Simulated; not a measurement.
# O12V2Mo2Sr4, PBE +U: a self-consistent calculation at fixed positions

Program: an electronic-structure code (development build), plane waves with its own PAW datasets. The cell is a known structure type with other elements put in, at an estimated volume. It was generated, and needn't be a real material.

## Input

Lengths are in Å, energies in eV and positions fractional. Keys for the starting density, mixing and convergence are left out.

```yaml
crystal:
  lattice:
    - [0.0, 5.55861597, 0.0]
    - [11.11723194, 0.0, 0.0]
    - [2.77930749, 2.77930749, -3.95432642]
  atoms:
    - { symbol: O, position: [0.2426, 0.1213, 0.5148] }
    - { symbol: O, position: [0.2426, 0.6213, 0.5148] }
    - { symbol: O, position: [0.7574, 0.3787, 0.4852] }
    - { symbol: O, position: [0.7574, 0.8787, 0.4852] }
    - { symbol: V, position: [0.5, 0.25, 0.0], spin: 2.0 }
    - { symbol: V, position: [0.5, 0.75, 0.0], spin: -2.0 }
    - { symbol: Mo, position: [0.0, 0.0, 0.0], spin: 2.0 }
    - { symbol: Mo, position: [0.0, 0.5, 0.0], spin: -2.0 }
    - { symbol: Sr, position: [0.75, 0.125, 0.5] }
    - { symbol: Sr, position: [0.75, 0.625, 0.5] }
    - { symbol: Sr, position: [0.25, 0.375, 0.5] }
    - { symbol: Sr, position: [0.25, 0.875, 0.5] }
    - { symbol: O, position: [0.2187, 0.13445, 0.0] }
    - { symbol: O, position: [0.2187, 0.63445, 0.0] }
    - { symbol: O, position: [0.2689, 0.39065, 0.0] }
    - { symbol: O, position: [0.2689, 0.89065, 0.0] }
    - { symbol: O, position: [0.7813, 0.36555, 0.0] }
    - { symbol: O, position: [0.7813, 0.86555, 0.0] }
    - { symbol: O, position: [0.7311, 0.10935, 0.0] }
    - { symbol: O, position: [0.7311, 0.60935, 0.0] }
kpoints:
  mp_grid: { grid: [4, 2, 5], shift: [0.0, 0.0, 0.5] }
magnetization:
  spin_polarized: true
scf:
  occupations: { method: fermi_dirac, width: 0.0116 }
hamiltonian:
  pseudopotentials: { kind: paw }
  xc: pbe
  hubbard:
    projectors: all-electron-ortho-atomic
    sites: [{ species: V, l: d, u: 4.32, j: 0.86 }]
basis:
  ecutwfc: 420
```

## Result

- Free energy: -36740.0996 eV per cell, -1837.0050 eV per atom (its zero depends on the PAW datasets)
- Energy extrapolated to zero smearing: -36740.0996 eV per cell
- Valence electrons: 166
- k-points at the start of the run: 22
- Spin: collinear
- Total spin moment of the cell: about 0.0 μB

Electrons near each atom are the smooth valence density's integral over a sphere (radii in Å: O 0.95, V 1.40, Mo 1.40, Sr 1.40). The spheres may overlap, only waves up to 11 Å⁻¹ are summed, and the values aren't ionic charges. The spin moments are the program's own, from other spheres that don't overlap.

| Atom | Electrons | Spin moment, μB |
|---|---|---|
| O 1 | 5.76 | -0.02 |
| O 2 | 5.76 | 0.02 |
| O 3 | 5.76 | -0.02 |
| O 4 | 5.76 | 0.02 |
| V 5 | 12.78 | 1.85 |
| V 6 | 12.78 | -1.85 |
| Mo 7 | 13.81 | 0.00 |
| Mo 8 | 13.81 | 0.00 |
| Sr 9 | 8.06 | 0.00 |
| Sr 10 | 8.06 | 0.00 |
| Sr 11 | 8.06 | 0.00 |
| Sr 12 | 8.06 | 0.00 |
| O 13 | 5.76 | -0.02 |
| O 14 | 5.76 | 0.02 |
| O 15 | 5.76 | -0.02 |
| O 16 | 5.76 | 0.02 |
| O 17 | 5.76 | -0.02 |
| O 18 | 5.76 | 0.02 |
| O 19 | 5.76 | -0.02 |
| O 20 | 5.76 | 0.02 |

Long-wave Fourier components of the smooth valence density, as its integral over the cell times exp(-iG·r), in electrons:

| h k l | d, Å | Re | Im |
|---|---|---|---|
| 0 2 0 | 4.548 | 2.45 | 0.00 |
| 1 0 0 | 4.548 | 2.44 | 0.00 |
| 0 2 1 | 4.548 | 2.45 | 0.00 |
| 1 0 1 | 4.548 | 2.45 | 0.00 |
| 0 0 1 | 3.954 | 34.8 | 0.00 |
| 1 -2 0 | 3.930 | 33.6 | 0.00 |
| 1 2 1 | 3.930 | 33.6 | 0.00 |
| 1 2 0 | 2.788 | 28.7 | 0.00 |
| 1 -2 1 | 2.788 | 28.7 | 0.00 |
| 1 -2 -1 | 2.788 | 28.7 | 0.00 |
| 1 2 2 | 2.788 | 28.7 | 0.00 |
| 0 4 1 | 2.779 | 31.1 | 0.00 |
| 2 0 1 | 2.779 | 31.1 | 0.00 |
| 0 2 -1 | 2.382 | -3.42 | 0.00 |

This state isn't known to be the ground state.
